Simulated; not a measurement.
# Rh2O6Ca2, r2SCAN: a self-consistent calculation at fixed positions

Program: an electronic-structure code (development build), plane waves with its own PAW datasets. The cell is a known structure type with other elements put in, at an estimated volume. It was generated, and needn't be a real material.

## Input

Lengths are in Å, energies in eV and positions fractional. Keys for the starting density, mixing and convergence are left out.

```yaml
crystal:
  lattice:
    - [0.0, 3.95767478, 3.95767478]
    - [3.95767478, 0.0, 3.95767478]
    - [3.95767478, 3.95767478, 0.0]
  atoms:
    - { symbol: Rh, position: [0.0, 0.0, 0.0], spin: 5.0 }
    - { symbol: Rh, position: [0.5, 0.5, 0.5], spin: -5.0 }
    - { symbol: O, position: [0.75, 0.25, 0.25] }
    - { symbol: O, position: [0.25, 0.75, 0.75] }
    - { symbol: O, position: [0.25, 0.75, 0.25] }
    - { symbol: O, position: [0.75, 0.25, 0.75] }
    - { symbol: O, position: [0.25, 0.25, 0.75] }
    - { symbol: O, position: [0.75, 0.75, 0.25] }
    - { symbol: Ca, position: [0.25, 0.25, 0.25] }
    - { symbol: Ca, position: [0.75, 0.75, 0.75] }
kpoints:
  mp_grid: { grid: [4, 4, 4], shift: [0.0, 0.0, 0.0] }
magnetization:
  spin_polarized: true
scf:
  occupations: { method: gaussian, width: 0.0178 }
hamiltonian:
  pseudopotentials: { kind: paw }
  xc: r2scan
basis:
  ecutwfc: 500
```

## Result

- Free energy: -19886.2735 eV per cell, -1988.6273 eV per atom (its zero depends on the PAW datasets)
- Energy extrapolated to zero smearing: -19886.2717 eV per cell
- Valence electrons: 90
- k-points at the start of the run: 36 (the crystal's symmetry wasn't imposed)
- Spin: collinear
- Total spin moment of the cell: about -2.4 μB

Electrons near each atom are the smooth valence density's integral over a sphere (radii in Å: Rh 1.40, O 0.95, Ca 1.40). The spheres may overlap, only waves up to 11 Å⁻¹ are summed, and the values aren't ionic charges. The spin moments are the program's own, from other spheres that don't overlap.

| Atom | Electrons | Spin moment, μB |
|---|---|---|
| Rh 1 | 16.82 | -0.62 |
| Rh 2 | 16.82 | -0.62 |
| O 3 | 5.70 | -0.13 |
| O 4 | 5.70 | -0.13 |
| O 5 | 5.70 | -0.13 |
| O 6 | 5.70 | -0.13 |
| O 7 | 5.70 | -0.13 |
| O 8 | 5.70 | -0.13 |
| Ca 9 | 8.25 | 0.00 |
| Ca 10 | 8.25 | 0.00 |

Long-wave Fourier components of the smooth valence density, as the integral over the cell of the density times exp(-iG·r), in electrons:

| h k l | d, Å | Re | Im |
|---|---|---|---|
| 0 1 1 | 3.958 | 21.9 | 0.00 |
| 1 0 1 | 3.958 | 21.9 | 0.00 |
| 1 1 0 | 3.958 | 21.9 | 0.00 |
| 1 1 2 | 2.799 | 21.6 | 0.00 |
| 1 2 1 | 2.799 | 21.6 | 0.00 |
| 1 -1 0 | 2.799 | 21.6 | 0.00 |
| 2 1 1 | 2.799 | 21.6 | 0.00 |
| 0 1 -1 | 2.799 | 21.6 | 0.00 |
| 1 0 -1 | 2.799 | 21.6 | 0.00 |
| 0 2 0 | 2.285 | -13.9 | 0.00 |
| 2 0 0 | 2.285 | -13.9 | 0.00 |
| 2 2 2 | 2.285 | -13.9 | 0.00 |
| 0 0 2 | 2.285 | -13.9 | 0.00 |
| 0 2 2 | 1.979 | 37.8 | 0.00 |

This state isn't known to be the ground state.
